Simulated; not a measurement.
# B8Si2In2, a composed functional: a self-consistent calculation at fixed positions

Program: an electronic-structure code (development build), plane waves with its own PAW datasets. The cell is a known structure type with other elements put in, at an estimated volume. It was generated, and needn't be a real material.

## Input

Lengths are in Å, energies in eV and positions fractional. Keys for the starting density, mixing and convergence are left out.

```yaml
crystal:
  lattice:
    - [2.577927, 3.812981, 0.0]
    - [2.577927, -3.812981, 0.0]
    - [0.0, 0.0, -6.573034]
  atoms:
    - { symbol: B, position: [0.715, 0.765, 0.75] }
    - { symbol: B, position: [0.285, 0.235, 0.25] }
    - { symbol: B, position: [0.765, 0.715, 0.25] }
    - { symbol: B, position: [0.235, 0.285, 0.75] }
    - { symbol: Si, position: [0.36, 0.64, 0.75] }
    - { symbol: Si, position: [0.64, 0.36, 0.25] }
    - { symbol: In, position: [0.0, 0.0, 0.0] }
    - { symbol: In, position: [0.0, 0.0, 0.5] }
    - { symbol: B, position: [0.246, 0.754, 0.938] }
    - { symbol: B, position: [0.754, 0.246, 0.438] }
    - { symbol: B, position: [0.754, 0.246, 0.062] }
    - { symbol: B, position: [0.246, 0.754, 0.562] }
kpoints:
  mp_grid: { grid: [4, 4, 3], shift: [0.5, 0.5, 0.0] }
magnetization:
  spin_polarized: false
scf:
  occupations: { method: fermi_dirac }
  lower_state_search: "off"
hamiltonian:
  pseudopotentials: { kind: paw }
  xc:
    exchange: { pbe: { weight: 1.0, kappa: 0.931, mu: 0.2357 } }
    correlation: pbesol
basis:
  ecutwfc: 420
```

## Result

- Free energy: -13736.3323 eV per cell, -1144.6944 eV per atom (its zero depends on the PAW datasets)
- Energy extrapolated to zero smearing: -13736.2781 eV per cell
- Valence electrons: 58
- k-points at the start of the run: 12
- Spin: not polarised

Electrons near each atom are the smooth valence density's integral over a sphere (radii in Å: B 1.15, Si 1.40, In 1.40). The spheres may overlap, only waves up to 11 Å⁻¹ are summed, and the values aren't ionic charges.

| Atom | Electrons |
|---|---|
| B 1 | 3.26 |
| B 2 | 3.26 |
| B 3 | 3.26 |
| B 4 | 3.26 |
| Si 5 | 6.68 |
| Si 6 | 6.68 |
| In 7 | 12.76 |
| In 8 | 12.76 |
| B 9 | 3.27 |
| B 10 | 3.27 |
| B 11 | 3.27 |
| B 12 | 3.27 |

Long-wave Fourier components of the smooth valence density, as its integral over the cell times exp(-iG·r), in electrons:

| h k l | d, Å | Re | Im |
|---|---|---|---|
| 0 1 0 | 4.271 | 16.0 | 0.00 |
| 1 0 0 | 4.271 | 16.0 | 0.00 |
| 1 -1 0 | 3.813 | 16.9 | 0.00 |
| 0 1 1 | 3.582 | -5.62 | 0.00 |
| 0 1 -1 | 3.582 | 5.62 | 0.00 |
| 1 0 1 | 3.582 | 5.62 | 0.00 |
| 1 0 -1 | 3.582 | -5.62 | 0.00 |
| 1 -1 1 | 3.298 | -5.02 | 0.00 |
| 1 -1 -1 | 3.298 | 5.02 | 0.00 |
| 0 0 2 | 3.287 | 11.1 | 0.00 |
| 0 1 2 | 2.605 | 14.7 | 0.00 |
| 0 1 -2 | 2.605 | 14.7 | 0.00 |
| 1 0 2 | 2.605 | 14.7 | 0.00 |
| 1 0 -2 | 2.605 | 14.7 | 0.00 |

This state isn't known to be the ground state.
